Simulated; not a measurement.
# Ba4Bi4MgZn, a composed functional: a self-consistent calculation at fixed positions

Program: an electronic-structure code (development build), plane waves with its own PAW datasets. The cell is a crystal's, with a point defect. It was generated, and needn't be a real material.

## Input

Lengths are in Å, energies in eV and positions fractional. Keys for the starting density, mixing and convergence are left out.

```yaml
crystal:
  lattice:
    - [0.022559, -0.069241, 7.358968]
    - [7.412583, -3.730294, 3.737831]
    - [7.338946, 3.629788, -3.692244]
  atoms:
    - { symbol: Ba, position: [0.279152, 0.085304, 0.65613] }
    - { symbol: Ba, position: [0.711205, 0.910191, 0.348937] }
    - { symbol: Ba, position: [0.207204, 0.662727, 0.074505] }
    - { symbol: Ba, position: [0.768056, 0.367991, 0.918047] }
    - { symbol: Bi, position: [0.297388, 0.805022, 0.40562] }
    - { symbol: Bi, position: [0.684222, 0.180119, 0.568262] }
    - { symbol: Bi, position: [0.21765, 0.387772, 0.83715] }
    - { symbol: Bi, position: [0.792458, 0.592759, 0.168037] }
    - { symbol: Mg, position: [0.249603, 0.504059, 0.48719] }
    - { symbol: Zn, position: [0.785214, 0.484693, 0.528187] }
kpoints:
  mp_grid: { grid: [4, 3, 3], shift: [0.0, 0.0, 0.0] }
magnetization:
  spin_polarized: false
scf:
  occupations: { method: methfessel_paxton, width: 0.0455 }
  lower_state_search: "off"
hamiltonian:
  pseudopotentials: { kind: paw }
  xc: { exchange: { pbe: 0.67, b88: 0.33 }, correlation: pbe }
basis:
  ecutwfc: 420
```

## Result

- Free energy: -78728.7580 eV per cell, -7872.8758 eV per atom (its zero depends on the PAW datasets)
- Energy extrapolated to zero smearing: -78728.7580 eV per cell
- Valence electrons: 122
- k-points at the start of the run: 19
- Spin: not polarised

Electrons near each atom are the smooth valence density's integral over a sphere (radii in Å: Ba 1.40, Bi 1.40, Mg 1.40, Zn 1.40). The spheres may overlap, only waves up to 11 Å⁻¹ are summed, and the values aren't ionic charges.

| Atom | Electrons |
|---|---|
| Ba 1 | 7.35 |
| Ba 2 | 7.35 |
| Ba 3 | 7.35 |
| Ba 4 | 7.35 |
| Bi 5 | 12.98 |
| Bi 6 | 12.95 |
| Bi 7 | 12.98 |
| Bi 8 | 12.97 |
| Mg 9 | 9.01 |
| Zn 10 | 11.12 |

Long-wave Fourier components of the smooth valence density, as its integral over the cell times exp(-iG·r), in electrons:

| h k l | d, Å | Re | Im |
|---|---|---|---|
| 0 1 1 | 7.375 | 23.2 | 0.40 |
| 1 1 0 | 6.600 | -2.53 | -1.11 |
| 0 1 0 | 6.571 | -27.0 | -0.56 |
| 1 0 -1 | 6.569 | 0.53 | -2.11 |
| 0 0 1 | 6.500 | -24.5 | -0.42 |
| 1 1 -1 | 5.229 | -4.46 | 1.58 |
| 1 0 0 | 5.130 | -0.72 | 1.06 |
| 1 2 0 | 4.294 | 19.1 | 7.34 |
| 1 0 -2 | 4.237 | -23.2 | 4.97 |
| 1 -1 -1 | 4.222 | 19.8 | -3.30 |
| 1 1 1 | 4.200 | -16.1 | -2.42 |
| 0 2 1 | 4.102 | -14.2 | 2.94 |
| 1 2 1 | 4.099 | -3.57 | -2.32 |
| 1 -1 -2 | 4.077 | 1.70 | -1.50 |

This state isn't known to be the ground state.
